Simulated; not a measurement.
# SiCs2F6, a composed functional: a self-consistent calculation at fixed positions

Program: an electronic-structure code (development build), plane waves with its own PAW datasets. The cell matches entry 1010285 of the Crystallography Open Database, at 1.020 times its volume per atom.

## Input

Lengths are in Å, energies in eV and positions fractional. Keys for the starting density, mixing and convergence are left out.

```yaml
crystal:
  lattice:
    - [0.0, 4.474154, 4.474154]
    - [4.474154, 0.0, 4.474154]
    - [4.474154, 4.474154, 0.0]
  atoms:
    - { symbol: Si, position: [0.0, 0.0, 0.0] }
    - { symbol: Cs, position: [0.25, 0.25, 0.25] }
    - { symbol: Cs, position: [0.75, 0.75, 0.75] }
    - { symbol: F, position: [0.79, 0.21, 0.21] }
    - { symbol: F, position: [0.21, 0.79, 0.21] }
    - { symbol: F, position: [0.21, 0.79, 0.79] }
    - { symbol: F, position: [0.79, 0.21, 0.79] }
    - { symbol: F, position: [0.21, 0.21, 0.79] }
    - { symbol: F, position: [0.79, 0.79, 0.21] }
kpoints:
  mp_grid: { grid: [4, 4, 4], shift: [0.0, 0.0, 0.0] }
magnetization:
  spin_polarized: false
scf:
  occupations: { method: fermi_dirac }
  lower_state_search: "off"
hamiltonian:
  pseudopotentials: { kind: paw }
  xc: { exchange: { slater: 0.24, b88: 0.76 }, correlation: pbe }
total_charge: -2
basis:
  ecutwfc: 420
```

## Result

- Free energy: -16711.7998 eV per cell, -1856.8666 eV per atom (its zero depends on the PAW datasets)
- Energy extrapolated to zero smearing: -16711.7729 eV per cell
- Valence electrons: 66
- k-points at the start of the run: 8
- Spin: not polarised

Electrons near each atom are the smooth valence density's integral over a sphere (radii in Å: Si 1.40, Cs 1.40, F 0.96). The spheres may overlap, only waves up to 11 Å⁻¹ are summed, and the values aren't ionic charges.

| Atom | Electrons |
|---|---|
| Si 1 | 4.91 |
| Cs 2 | 6.76 |
| Cs 3 | 6.76 |
| F 4 | 6.73 |
| F 5 | 6.73 |
| F 6 | 6.73 |
| F 7 | 6.73 |
| F 8 | 6.73 |
| F 9 | 6.73 |

Long-wave Fourier components of the smooth valence density, as its integral over the cell times exp(-iG·r), in electrons:

| h k l | d, Å | Re | Im |
|---|---|---|---|
| 0 1 0 | 5.166 | 12.1 | 0.00 |
| 1 0 0 | 5.166 | 12.1 | 0.00 |
| 0 0 1 | 5.166 | 12.1 | 0.00 |
| 1 1 1 | 5.166 | 12.1 | 0.00 |
| 0 1 1 | 4.474 | 5.94 | 0.00 |
| 1 0 1 | 4.474 | 5.94 | 0.00 |
| 1 1 0 | 4.474 | 5.94 | 0.00 |
| 1 -1 0 | 3.164 | -0.76 | 0.00 |
| 1 2 1 | 3.164 | -0.76 | 0.00 |
| 2 1 1 | 3.164 | -0.76 | 0.00 |
| 0 1 -1 | 3.164 | -0.76 | 0.00 |
| 1 0 -1 | 3.164 | -0.76 | 0.00 |
| 1 1 2 | 3.164 | -0.76 | 0.00 |
| 0 1 2 | 2.698 | -1.26 | 0.00 |

This state isn't known to be the ground state.
